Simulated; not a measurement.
# SiF4, PBE: a self-consistent calculation at fixed positions

Program: an electronic-structure code (development build), plane waves with its own PAW datasets. The cell matches entry 1010134 of the Crystallography Open Database, at 1.010 times its volume per atom.

## Input

Lengths are in Å, energies in eV and positions fractional. Keys for the starting density, mixing and convergence are left out.

```yaml
crystal:
  lattice:
    - [-2.714165, 2.714165, 2.714165]
    - [2.714165, -2.714165, 2.714165]
    - [2.714165, 2.714165, -2.714165]
  atoms:
    - { symbol: Si, position: [0.0, 0.0, 0.0] }
    - { symbol: F, position: [0.344, 0.344, 0.344] }
    - { symbol: F, position: [0.656, 0.0, 0.0] }
    - { symbol: F, position: [0.0, 0.0, 0.656] }
    - { symbol: F, position: [0.0, 0.656, 0.0] }
kpoints:
  mp_grid: { grid: [5, 5, 5], shift: [0.0, 0.0, 0.0] }
magnetization:
  spin_polarized: false
scf:
  occupations: { method: fermi_dirac }
  lower_state_search: "off"
hamiltonian:
  pseudopotentials: { kind: paw }
  xc: pbe
basis:
  ecutwfc: 420
```

## Result

- Free energy: -3873.7710 eV per cell, -774.7542 eV per atom (its zero depends on the PAW datasets)
- Energy extrapolated to zero smearing: -3873.7710 eV per cell
- Valence electrons: 32
- k-points at the start of the run: 10
- Spin: not polarised

Electrons near each atom are the smooth valence density's integral over a sphere (radii in Å: Si 1.40, F 0.96). The spheres may overlap, only waves up to 11 Å⁻¹ are summed, and the values aren't ionic charges.

| Atom | Electrons |
|---|---|
| Si 1 | 7.44 |
| F 2 | 6.77 |
| F 3 | 6.77 |
| F 4 | 6.77 |
| F 5 | 6.77 |

Long-wave Fourier components of the smooth valence density, as its integral over the cell times exp(-iG·r), in electrons:

| h k l | d, Å | Re | Im |
|---|---|---|---|
| 0 0 1 | 3.838 | 6.77 | 0.00 |
| 0 1 0 | 3.838 | 6.77 | 0.00 |
| 0 1 -1 | 3.838 | 6.77 | 0.00 |
| 1 0 0 | 3.838 | 6.77 | 0.00 |
| 1 0 -1 | 3.838 | 6.77 | 0.00 |
| 1 -1 0 | 3.838 | 6.77 | 0.00 |
| 1 1 -1 | 2.714 | -10.8 | 0.00 |
| 1 -1 1 | 2.714 | -10.8 | 0.00 |
| 1 -1 -1 | 2.714 | -10.8 | 0.00 |
| 0 1 1 | 2.216 | -1.94 | 11.5 |
| 0 1 -2 | 2.216 | -1.94 | 11.5 |
| 0 2 -1 | 2.216 | -1.94 | -11.5 |
| 1 0 1 | 2.216 | -1.94 | 11.5 |
| 1 0 -2 | 2.216 | -1.94 | 11.5 |

This state isn't known to be the ground state.
